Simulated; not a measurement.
# Ca2In4, r2SCAN: a self-consistent calculation at fixed positions

Program: an electronic-structure code (development build), plane waves with its own PAW datasets. The cell is a known structure type with other elements put in, then strained and with its atoms displaced. It was generated, and needn't be a real material.

## Input

Lengths are in Å, energies in eV and positions fractional. Keys for the starting density, mixing and convergence are left out.

```yaml
crystal:
  lattice:
    - [-0.021715, 4.423395, 4.484059]
    - [4.407694, -0.028835, 4.491179]
    - [4.401145, 4.423965, -0.022286]
  atoms:
    - { symbol: Ca, position: [0.126159, 0.195033, 0.12293] }
    - { symbol: Ca, position: [0.941556, 0.875527, 0.844698] }
    - { symbol: In, position: [0.475978, 0.514731, 0.518809] }
    - { symbol: In, position: [0.947573, 0.531093, 0.530643] }
    - { symbol: In, position: [0.488236, 0.518995, 0.972594] }
    - { symbol: In, position: [0.446784, 0.063527, 0.509051] }
kpoints:
  mp_grid: { grid: [4, 4, 4], shift: [0.5, 0.5, 0.0] }
magnetization:
  spin_polarized: false
scf:
  occupations: { method: fermi_dirac }
  lower_state_search: "off"
hamiltonian:
  pseudopotentials: { kind: paw }
  xc: r2scan
basis:
  ecutwfc: 500
```

## Result

- Free energy: -26092.6142 eV per cell, -4348.7690 eV per atom (its zero depends on the PAW datasets)
- Energy extrapolated to zero smearing: -26092.5523 eV per cell
- Valence electrons: 72
- k-points at the start of the run: 32
- Spin: not polarised

Electrons near each atom are the smooth valence density's integral over a sphere (radii in Å: Ca 1.40, In 1.40). The spheres may overlap, only waves up to 11 Å⁻¹ are summed, and the values aren't ionic charges.

| Atom | Electrons |
|---|---|
| Ca 1 | 8.34 |
| Ca 2 | 8.36 |
| In 3 | 11.46 |
| In 4 | 11.45 |
| In 5 | 11.47 |
| In 6 | 11.44 |

Long-wave Fourier components of the smooth valence density, as the integral over the cell of the density times exp(-iG·r), in electrons:

| h k l | d, Å | Re | Im |
|---|---|---|---|
| 0 1 0 | 5.155 | -13.6 | -1.63 |
| 0 0 1 | 5.145 | -11.1 | 6.68 |
| 1 0 0 | 5.144 | -8.27 | -5.21 |
| 1 1 1 | 5.111 | 9.60 | 4.00 |
| 1 1 0 | 4.499 | -0.09 | -0.47 |
| 1 0 1 | 4.438 | 1.70 | -0.90 |
| 0 1 1 | 4.415 | -4.31 | -1.43 |
| 0 1 -1 | 3.170 | 11.5 | 1.46 |
| 1 0 -1 | 3.156 | 10.5 | -1.55 |
| 2 1 1 | 3.149 | -9.57 | 5.60 |
| 1 2 1 | 3.146 | -10.0 | 2.54 |
| 1 -1 0 | 3.140 | 13.1 | -5.75 |
| 1 1 2 | 3.120 | -10.9 | 6.82 |
| 1 1 -1 | 2.711 | 20.0 | -4.49 |

This state isn't known to be the ground state.
